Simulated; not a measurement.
# La4Ni4O12, PBE: a self-consistent calculation at fixed positions

Program: an electronic-structure code (development build), plane waves with its own PAW datasets. The cell matches entry 1000307 of the Crystallography Open Database, at 1.027 times its volume per atom.

## Input

Lengths are in Å, energies in eV and positions fractional. Keys for the starting density, mixing and convergence are left out.

```yaml
crystal:
  lattice:
    - [0.0, 3.17698991, 8.81280764]
    - [5.50270741, 0.0, 0.0]
    - [0.0, -3.17698991, 4.40640382]
  atoms:
    - { symbol: La, position: [0.25, 0.0, 0.25] }
    - { symbol: La, position: [0.75, 0.5, 0.25] }
    - { symbol: La, position: [0.25, 0.5, 0.75] }
    - { symbol: La, position: [0.75, 0.0, 0.75] }
    - { symbol: Ni, position: [0.0, 0.0, 0.0], spin: 2.0 }
    - { symbol: Ni, position: [0.5, 0.5, 0.0], spin: 2.0 }
    - { symbol: Ni, position: [0.0, 0.5, 0.5], spin: 2.0 }
    - { symbol: Ni, position: [0.5, 0.0, 0.5], spin: 2.0 }
    - { symbol: O, position: [0.25, 0.5468, 0.25] }
    - { symbol: O, position: [0.75, 0.0468, 0.25] }
    - { symbol: O, position: [0.0234, 0.2266, 0.7032] }
    - { symbol: O, position: [0.5234, 0.7266, 0.7032] }
    - { symbol: O, position: [0.4766, 0.2266, 0.7968] }
    - { symbol: O, position: [0.9766, 0.7266, 0.7968] }
    - { symbol: O, position: [0.25, 0.9532, 0.75] }
    - { symbol: O, position: [0.75, 0.4532, 0.75] }
    - { symbol: O, position: [0.4766, 0.2734, 0.2968] }
    - { symbol: O, position: [0.9766, 0.7734, 0.2968] }
    - { symbol: O, position: [0.0234, 0.2734, 0.2032] }
    - { symbol: O, position: [0.5234, 0.7734, 0.2032] }
kpoints:
  mp_grid: { grid: [3, 3, 4], shift: [0.5, 0.5, 0.0] }
magnetization:
  spin_polarized: true
scf:
  occupations: { method: fermi_dirac }
hamiltonian:
  pseudopotentials: { kind: paw }
  xc: pbe
basis:
  ecutwfc: 420
```

## Result

- Free energy: -55181.8300 eV per cell, -2759.0915 eV per atom (its zero depends on the PAW datasets)
- Energy extrapolated to zero smearing: -55181.7181 eV per cell
- Valence electrons: 188
- k-points at the start of the run: 14
- Spin: collinear, with every site's spin moment under 0.01 μB

Electrons near each atom are the smooth valence density's integral over a sphere (radii in Å: La 1.40, Ni 1.38, O 0.95). The spheres may overlap, only waves up to 11 Å⁻¹ are summed, and the values aren't ionic charges.

| Atom | Electrons |
|---|---|
| La 1 | 8.14 |
| La 2 | 8.14 |
| La 3 | 8.14 |
| La 4 | 8.14 |
| Ni 5 | 18.47 |
| Ni 6 | 18.47 |
| Ni 7 | 18.47 |
| Ni 8 | 18.47 |
| O 9 | 5.66 |
| O 10 | 5.66 |
| O 11 | 5.66 |
| O 12 | 5.66 |
| O 13 | 5.66 |
| O 14 | 5.66 |
| O 15 | 5.66 |
| O 16 | 5.66 |
| O 17 | 5.66 |
| O 18 | 5.66 |
| O 19 | 5.66 |
| O 20 | 5.66 |

Long-wave Fourier components of the smooth valence density, as its integral over the cell times exp(-iG·r), in electrons:

| h k l | d, Å | Re | Im |
|---|---|---|---|
| 2 0 0 | 3.865 | 55.0 | 0.00 |
| 1 1 1 | 3.865 | 55.0 | 0.00 |
| 1 -1 1 | 3.865 | 55.0 | 0.00 |
| 1 1 -1 | 2.751 | 46.9 | 0.00 |
| 1 -1 -1 | 2.751 | 46.9 | 0.00 |
| 0 2 0 | 2.751 | 46.8 | 0.00 |
| 2 0 2 | 2.716 | 49.1 | 0.00 |
| 3 1 1 | 2.716 | 49.1 | 0.00 |
| 3 -1 1 | 2.716 | 49.1 | 0.00 |
| 3 1 0 | 2.334 | -16.6 | 0.00 |
| 3 -1 0 | 2.334 | 16.6 | 0.00 |
| 1 1 2 | 2.334 | -16.6 | 0.00 |
| 1 -1 2 | 2.334 | 16.6 | 0.00 |
| 2 2 1 | 2.334 | 16.6 | 0.00 |

This state isn't known to be the ground state.
